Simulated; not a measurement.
# MnBrCs2F6, PBE +U: a self-consistent calculation at fixed positions

Program: an electronic-structure code (development build), plane waves with its own PAW datasets. The cell is a known structure type with other elements put in, at an estimated volume. It was generated, and needn't be a real material.

## Input

Lengths are in Å, energies in eV and positions fractional. Keys for the starting density, mixing and convergence are left out.

```yaml
crystal:
  lattice:
    - [0.0, 4.53598853, 4.53598853]
    - [4.53598853, 0.0, 4.53598853]
    - [4.53598853, 4.53598853, 0.0]
  atoms:
    - { symbol: Mn, position: [0.0, 0.0, 0.0], spin: 4.5 }
    - { symbol: Br, position: [0.5, 0.5, 0.5], spin: 0.0 }
    - { symbol: Cs, position: [0.25, 0.25, 0.25], spin: 0.0 }
    - { symbol: Cs, position: [0.75, 0.75, 0.75], spin: 0.0 }
    - { symbol: F, position: [0.213, 0.213, 0.787], spin: 0.0 }
    - { symbol: F, position: [0.787, 0.787, 0.213], spin: 0.0 }
    - { symbol: F, position: [0.787, 0.213, 0.213], spin: 0.0 }
    - { symbol: F, position: [0.213, 0.787, 0.787], spin: 0.0 }
    - { symbol: F, position: [0.213, 0.787, 0.213], spin: 0.0 }
    - { symbol: F, position: [0.787, 0.213, 0.787], spin: 0.0 }
kpoints:
  mp_grid: { grid: [4, 4, 4], shift: [0.0, 0.0, 0.0] }
magnetization:
  spin_polarized: true
scf:
  occupations: { method: fermi_dirac }
hamiltonian:
  pseudopotentials: { kind: paw }
  xc: pbe
  hubbard:
    projectors: atomic
    sites: [{ species: Mn, l: d, u: 3.87, j: 0.76 }]
    double_counting: amf
basis:
  ecutwfc: 420
```

## Result

- Free energy: -22880.0381 eV per cell, -2288.0038 eV per atom (its zero depends on the PAW datasets)
- Energy extrapolated to zero smearing: -22879.9878 eV per cell
- Valence electrons: 82
- k-points at the start of the run: 36 (the crystal's symmetry wasn't imposed)
- Spin: collinear
- Total spin moment of the cell: about 2.0 μB

Electrons near each atom are the smooth valence density's integral over a sphere (radii in Å: Mn 1.40, Br 1.40, Cs 1.40, F 0.96). The spheres may overlap, only waves up to 11 Å⁻¹ are summed, and the values aren't ionic charges. The spin moments are the program's own, from other spheres that don't overlap.

| Atom | Electrons | Spin moment, μB |
|---|---|---|
| Mn 1 | 15.10 | 0.50 |
| Br 2 | 5.78 | 0.70 |
| Cs 3 | 6.70 | 0.00 |
| Cs 4 | 6.70 | 0.00 |
| F 5 | 6.66 | 0.07 |
| F 6 | 6.66 | 0.07 |
| F 7 | 6.66 | 0.07 |
| F 8 | 6.66 | 0.07 |
| F 9 | 6.66 | 0.07 |
| F 10 | 6.66 | 0.07 |

Eigenvalues of the Hubbard occupation matrices (spin up; spin down):

- Mn 1 3d: 0.13 0.44 0.44 1.00 1.00; 0.15 0.15 0.60 0.60 1.00

Long-wave Fourier components of the smooth valence density, as its integral over the cell times exp(-iG·r), in electrons:

| h k l | d, Å | Re | Im |
|---|---|---|---|
| 0 0 1 | 5.238 | 16.6 | 0.00 |
| 0 1 0 | 5.238 | 16.6 | 0.00 |
| 1 0 0 | 5.238 | 16.6 | 0.00 |
| 1 1 1 | 5.238 | 16.6 | 0.00 |
| 0 1 1 | 4.536 | 20.2 | 0.00 |
| 1 0 1 | 4.536 | 20.2 | 0.00 |
| 1 1 0 | 4.536 | 20.2 | 0.00 |
| 0 1 -1 | 3.207 | 11.5 | 0.00 |
| 1 0 -1 | 3.207 | 11.5 | 0.00 |
| 1 1 2 | 3.207 | 11.5 | 0.00 |
| 1 2 1 | 3.207 | 11.5 | 0.00 |
| 1 -1 0 | 3.207 | 11.5 | 0.00 |
| 2 1 1 | 3.207 | 11.5 | 0.00 |
| 1 1 -1 | 2.735 | 5.34 | 0.00 |

This state isn't known to be the ground state.
